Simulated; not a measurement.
# Cr4Na8F16, r2SCAN: a self-consistent calculation at fixed positions

Program: an electronic-structure code (development build), plane waves with its own PAW datasets. The cell is a slab in vacuum. It was generated, and needn't be a real material.

## Input

Lengths are in Å, energies in eV and positions fractional. Keys for the starting density, mixing and convergence are left out.

```yaml
crystal:
  lattice:
    - [10.49351, 0.0, 0.0]
    - [1.120923, -6.459361, 0.0]
    - [0.0, 0.0, 22.19024108]
  atoms:
    - { symbol: Cr, position: [0.032248, 0.006257, 0.38540761] }
    - { symbol: Cr, position: [0.084901, 0.280068, 0.50989298] }
    - { symbol: Cr, position: [0.483563, 0.563672, 0.38900175] }
    - { symbol: Cr, position: [0.607731, 0.767056, 0.51054309] }
    - { symbol: Na, position: [0.844437, 0.520335, 0.41399488] }
    - { symbol: Na, position: [0.964571, 0.751173, 0.54379011] }
    - { symbol: Na, position: [0.310344, 0.162219, 0.40028421] }
    - { symbol: Na, position: [0.442104, 0.381611, 0.52074967] }
    - { symbol: Na, position: [0.241903, 0.782115, 0.47877559] }
    - { symbol: Na, position: [0.365394, 0.047732, 0.60023477] }
    - { symbol: Na, position: [0.845169, 0.41626, 0.61694873] }
    - { symbol: Na, position: [0.771501, 0.185541, 0.49764603] }
    - { symbol: F, position: [0.650534, 0.441675, 0.46976337] }
    - { symbol: F, position: [0.746498, 0.686068, 0.59952858] }
    - { symbol: F, position: [0.079137, 0.271831, 0.40610514] }
    - { symbol: F, position: [0.181926, 0.551088, 0.54225134] }
    - { symbol: F, position: [0.497208, 0.853544, 0.42186961] }
    - { symbol: F, position: [0.579065, 0.084271, 0.53963749] }
    - { symbol: F, position: [0.043193, 0.993886, 0.49466171] }
    - { symbol: F, position: [0.139978, 0.263663, 0.61647873] }
    - { symbol: F, position: [0.830148, 0.162297, 0.38544078] }
    - { symbol: F, position: [0.933833, 0.431352, 0.51970697] }
    - { symbol: F, position: [0.343205, 0.441952, 0.43873524] }
    - { symbol: F, position: [0.447685, 0.690656, 0.55286869] }
    - { symbol: F, position: [0.188209, 0.874134, 0.38305127] }
    - { symbol: F, position: [0.301245, 0.097578, 0.50421107] }
    - { symbol: F, position: [0.758899, 0.837068, 0.47742166] }
    - { symbol: F, position: [0.867625, 0.09523, 0.58492056] }
kpoints:
  mp_grid: { grid: [2, 3, 1], shift: [0.5, 0.0, 0.0] }
magnetization:
  spin_polarized: false
scf:
  occupations: { method: fermi_dirac }
  lower_state_search: "off"
hamiltonian:
  pseudopotentials: { kind: paw }
  xc: r2scan
efield:
  axis: 3
  dipole_correction: true
basis:
  ecutwfc: 500
```

## Result

- Free energy: -38403.3102 eV per cell, -1371.5468 eV per atom (its zero depends on the PAW datasets)
- Energy extrapolated to zero smearing: -38402.8305 eV per cell
- Valence electrons: 240
- k-points at the start of the run: 3
- Spin: not polarised

Electrons near each atom are the smooth valence density's integral over a sphere (radii in Å: Cr 1.40, Na 1.40, F 0.96). The spheres may overlap, only waves up to 11 Å⁻¹ are summed, and the values aren't ionic charges.

| Atom | Electrons |
|---|---|
| Cr 1 | 13.71 |
| Cr 2 | 13.42 |
| Cr 3 | 12.84 |
| Cr 4 | 13.05 |
| Na 5 | 8.15 |
| Na 6 | 8.30 |
| Na 7 | 8.33 |
| Na 8 | 8.45 |
| Na 9 | 8.37 |
| Na 10 | 8.16 |
| Na 11 | 8.55 |
| Na 12 | 8.49 |
| F 13 | 6.70 |
| F 14 | 6.69 |
| F 15 | 6.73 |
| F 16 | 6.68 |
| F 17 | 6.69 |
| F 18 | 6.69 |
| F 19 | 6.72 |
| F 20 | 6.63 |
| F 21 | 6.67 |
| F 22 | 6.80 |
| F 23 | 6.73 |
| F 24 | 6.71 |
| F 25 | 6.80 |
| F 26 | 6.71 |
| F 27 | 6.73 |
| F 28 | 6.71 |

Long-wave Fourier components of the smooth valence density, as its integral over the cell times exp(-iG·r), in electrons:

| h k l | d, Å | Re | Im |
|---|---|---|---|
| 0 0 1 | 22.190 | -213 | -14.8 |
| 0 0 2 | 11.095 | 144 | 20.5 |
| 1 0 0 | 10.339 | 11.3 | -4.86 |
| 1 0 1 | 9.372 | -17.7 | 4.99 |
| 1 0 -1 | 9.372 | 1.99 | 1.92 |
| 1 0 2 | 7.564 | 14.7 | -2.87 |
| 1 0 -2 | 7.564 | -15.5 | 2.88 |
| 0 0 3 | 7.397 | -63.9 | -13.2 |
| 0 1 0 | 6.459 | 3.89 | -12.1 |
| 0 1 1 | 6.202 | -0.50 | 3.84 |
| 0 1 -1 | 6.202 | -4.20 | 14.2 |
| 1 0 3 | 6.016 | -4.99 | 0.20 |
| 1 0 -3 | 6.016 | 21.7 | -7.65 |
| 1 1 0 | 5.955 | 2.55 | -42.2 |

This state isn't known to be the ground state.
